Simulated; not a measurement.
# Rh3PrB2, PBE: a self-consistent calculation at fixed positions

Program: an electronic-structure code (development build), plane waves with its own PAW datasets. The cell is strained, with displaced atoms. It was generated, and needn't be a real material.

## Input

Lengths are in Å, energies in eV and positions fractional. Keys for the starting density, mixing and convergence are left out.

```yaml
crystal:
  lattice:
    - [2.781427, 4.638356, -0.081196]
    - [-2.821256, 4.661351, -0.014676]
    - [-0.037822, -0.031472, 3.187814]
  atoms:
    - { symbol: Rh, position: [0.49689, 0.515194, 0.524802] }
    - { symbol: Rh, position: [0.473615, 0.020941, 0.491852] }
    - { symbol: Rh, position: [0.023184, 0.45751, 0.519227] }
    - { symbol: Pr, position: [0.975573, 0.028871, 0.018166] }
    - { symbol: B, position: [0.301609, 0.305781, 0.041401] }
    - { symbol: B, position: [0.63846, 0.698145, 0.01431] }
kpoints:
  mp_grid: { grid: [4, 4, 6], shift: [0.5, 0.0, 0.0] }
magnetization:
  spin_polarized: false
scf:
  occupations: { method: fermi_dirac }
  lower_state_search: "off"
hamiltonian:
  pseudopotentials: { kind: paw }
  xc: pbe
basis:
  ecutwfc: 420
```

## Result

- Free energy: -26457.7742 eV per cell, -4409.6290 eV per atom (its zero depends on the PAW datasets)
- Energy extrapolated to zero smearing: -26457.5726 eV per cell
- Valence electrons: 70
- k-points at the start of the run: 48
- Spin: not polarised

Electrons near each atom are the smooth valence density's integral over a sphere (radii in Å: Rh 1.40, Pr 1.40, B 1.15). The spheres may overlap, only waves up to 11 Å⁻¹ are summed, and the values aren't ionic charges.

| Atom | Electrons |
|---|---|
| Rh 1 | 16.46 |
| Rh 2 | 16.77 |
| Rh 3 | 16.67 |
| Pr 4 | 10.53 |
| B 5 | 3.19 |
| B 6 | 2.82 |

Long-wave Fourier components of the smooth valence density, as the integral over the cell of the density times exp(-iG·r), in electrons:

| h k l | d, Å | Re | Im |
|---|---|---|---|
| 0 1 0 | 4.817 | -6.18 | -5.87 |
| 1 0 0 | 4.779 | -7.18 | -3.67 |
| 1 1 0 | 4.649 | -7.73 | -3.99 |
| 0 0 1 | 3.187 | -24.5 | 1.28 |
| 1 -1 0 | 2.801 | -1.91 | 4.42 |
| 1 2 0 | 2.722 | -3.74 | 5.74 |
| 2 1 0 | 2.702 | -3.34 | 4.15 |
| 1 0 -1 | 2.690 | 13.1 | 3.91 |
| 0 1 1 | 2.670 | 12.7 | -1.43 |
| 1 1 -1 | 2.654 | 12.4 | 1.20 |
| 0 1 -1 | 2.646 | 13.0 | 5.54 |
| 1 0 1 | 2.615 | 12.7 | 3.40 |
| 1 1 1 | 2.604 | 12.7 | 2.40 |
| 0 2 0 | 2.408 | 26.2 | -0.81 |

This state isn't known to be the ground state. Spin polarisation was switched off, and a magnetic state may lie much lower.
